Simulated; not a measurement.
# Ni4Au2O8, r2SCAN: a self-consistent calculation at fixed positions

Program: an electronic-structure code (development build), plane waves with its own PAW datasets. The cell is a known structure type with other elements put in, then strained and with its atoms displaced. It was generated, and needn't be a real material.

## Input

Lengths are in Å, energies in eV and positions fractional. Keys for the starting density, mixing and convergence are left out.

```yaml
crystal:
  lattice:
    - [-0.008423, 4.170204, 4.165715]
    - [4.152382, -0.016511, 4.173803]
    - [4.162144, 4.188053, -0.026272]
  atoms:
    - { symbol: Ni, position: [0.508574, 0.487203, 0.505221] }
    - { symbol: Ni, position: [0.01708, 0.497669, 0.514686] }
    - { symbol: Ni, position: [0.496258, 0.507916, 0.998369] }
    - { symbol: Ni, position: [0.491579, 0.020308, 0.485475] }
    - { symbol: Au, position: [0.897909, 0.85976, 0.858167] }
    - { symbol: Au, position: [0.132049, 0.136011, 0.10957] }
    - { symbol: O, position: [0.251229, 0.263619, 0.239384] }
    - { symbol: O, position: [0.254939, 0.769227, 0.751725] }
    - { symbol: O, position: [0.244389, 0.27424, 0.750057] }
    - { symbol: O, position: [0.73664, 0.261234, 0.772644] }
    - { symbol: O, position: [0.769604, 0.231601, 0.263403] }
    - { symbol: O, position: [0.772507, 0.743038, 0.731256] }
    - { symbol: O, position: [0.261418, 0.757727, 0.227344] }
    - { symbol: O, position: [0.740171, 0.760243, 0.263896] }
kpoints:
  mp_grid: { grid: [4, 4, 4], shift: [0.0, 0.5, 0.5] }
magnetization:
  spin_polarized: false
scf:
  occupations: { method: fermi_dirac, width: 0.0272 }
  lower_state_search: "off"
hamiltonian:
  pseudopotentials: { kind: paw }
  xc: r2scan
basis:
  ecutwfc: 500
```

## Result

- Free energy: -54233.6260 eV per cell, -3873.8304 eV per atom (its zero depends on the PAW datasets)
- Energy extrapolated to zero smearing: -54233.6034 eV per cell
- Valence electrons: 158
- k-points at the start of the run: 32
- Spin: not polarised

Electrons near each atom are the smooth valence density's integral over a sphere (radii in Å: Ni 1.38, Au 1.40, O 0.95). The spheres may overlap, only waves up to 11 Å⁻¹ are summed, and the values aren't ionic charges.

| Atom | Electrons |
|---|---|
| Ni 1 | 17.61 |
| Ni 2 | 17.82 |
| Ni 3 | 17.79 |
| Ni 4 | 17.71 |
| Au 5 | 19.14 |
| Au 6 | 19.56 |
| O 7 | 5.78 |
| O 8 | 5.84 |
| O 9 | 5.87 |
| O 10 | 5.68 |
| O 11 | 5.81 |
| O 12 | 5.80 |
| O 13 | 5.75 |
| O 14 | 5.64 |

Long-wave Fourier components of the smooth valence density, as its integral over the cell times exp(-iG·r), in electrons:

| h k l | d, Å | Re | Im |
|---|---|---|---|
| 0 0 1 | 4.844 | -9.67 | 2.85 |
| 0 1 0 | 4.829 | -11.9 | -2.35 |
| 1 0 0 | 4.817 | -8.84 | -4.19 |
| 1 1 1 | 4.804 | 10.2 | -3.24 |
| 1 0 1 | 4.187 | 1.31 | 1.96 |
| 1 1 0 | 4.183 | -0.83 | 2.92 |
| 0 1 1 | 4.161 | -2.63 | -1.94 |
| 0 1 -1 | 2.971 | 22.7 | 5.18 |
| 1 0 -1 | 2.957 | 22.0 | -7.19 |
| 1 1 2 | 2.952 | -21.7 | 0.32 |
| 1 -1 0 | 2.951 | 22.5 | -3.05 |
| 2 1 1 | 2.947 | -23.4 | -5.62 |
| 1 2 1 | 2.944 | -22.0 | 3.64 |
| 1 0 2 | 2.530 | -41.1 | -6.79 |

This state isn't known to be the ground state.
